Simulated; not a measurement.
# V3Pt9, a composed functional: a self-consistent calculation at fixed positions

Program: an electronic-structure code (development build), plane waves with its own PAW datasets. The cell is a slab in vacuum. It was generated, and needn't be a real material.

## Input

Lengths are in Å, energies in eV and positions fractional. Keys for the starting density, mixing and convergence are left out.

```yaml
crystal:
  lattice:
    - [5.553092, 0.0, 0.0]
    - [-0.001573, 3.927523, 0.0]
    - [0.0, 0.0, 23.94350444]
  atoms:
    - { symbol: V, position: [0.860441, 0.006541, 0.35500234] }
    - { symbol: V, position: [0.37769, 0.009957, 0.46971659] }
    - { symbol: V, position: [0.871832, 0.000399, 0.5845203] }
    - { symbol: Pt, position: [0.364176, 0.003634, 0.35604544] }
    - { symbol: Pt, position: [0.882415, 0.9988, 0.47370554] }
    - { symbol: Pt, position: [0.376376, 0.001022, 0.58599193] }
    - { symbol: Pt, position: [0.122193, 0.506558, 0.41044181] }
    - { symbol: Pt, position: [0.617743, 0.511331, 0.52976737] }
    - { symbol: Pt, position: [0.139574, 0.479902, 0.64499766] }
    - { symbol: Pt, position: [0.631534, 0.504949, 0.41443789] }
    - { symbol: Pt, position: [0.124519, 0.508619, 0.52984776] }
    - { symbol: Pt, position: [0.633582, 0.482924, 0.6434087] }
kpoints:
  mp_grid: { grid: [3, 5, 1], shift: [0.0, 0.0, 0.0] }
magnetization:
  spin_polarized: false
scf:
  occupations: { method: gaussian, width: 0.016 }
  lower_state_search: "off"
hamiltonian:
  pseudopotentials: { kind: paw }
  xc: { exchange: r2scan, correlation: pbesol }
efield:
  axis: 3
  dipole_correction: true
  amplitude: -0.259
basis:
  ecutwfc: 500
```

## Result

- Free energy: -121712.5606 eV per cell, -10142.7134 eV per atom (its zero depends on the PAW datasets)
- Energy extrapolated to zero smearing: -121712.5585 eV per cell
- Valence electrons: 201
- k-points at the start of the run: 8
- Spin: not polarised

Electrons near each atom are the smooth valence density's integral over a sphere (radii in Å: V 1.40, Pt 1.40). The spheres may overlap, only waves up to 11 Å⁻¹ are summed, and the values aren't ionic charges.

| Atom | Electrons |
|---|---|
| V 1 | 11.78 |
| V 2 | 12.07 |
| V 3 | 12.03 |
| Pt 4 | 16.91 |
| Pt 5 | 17.15 |
| Pt 6 | 17.11 |
| Pt 7 | 17.07 |
| Pt 8 | 17.18 |
| Pt 9 | 16.87 |
| Pt 10 | 17.08 |
| Pt 11 | 17.16 |
| Pt 12 | 16.89 |

Long-wave Fourier components of the smooth valence density, as its integral over the cell times exp(-iG·r), in electrons:

| h k l | d, Å | Re | Im |
|---|---|---|---|
| 0 0 1 | 23.944 | -163 | 2.28 |
| 0 0 2 | 11.972 | 74.9 | -2.45 |
| 0 0 3 | 7.981 | 7.39 | 0.67 |
| 0 0 4 | 5.986 | -41.5 | 0.72 |
| 1 0 0 | 5.553 | -3.23 | -3.53 |
| 1 0 1 | 5.410 | 1.45 | 1.03 |
| 1 0 -1 | 5.410 | 1.92 | 2.12 |
| 1 0 2 | 5.037 | 1.16 | 4.73 |
| 1 0 -2 | 5.037 | 2.54 | 0.72 |
| 0 0 5 | 4.789 | 26.0 | 0.39 |
| 1 0 3 | 4.558 | -2.25 | -10.1 |
| 1 0 -3 | 4.558 | -7.70 | -2.14 |
| 1 0 4 | 4.071 | 1.30 | 11.2 |
| 1 0 -4 | 4.071 | 10.5 | 1.48 |

This state isn't known to be the ground state.
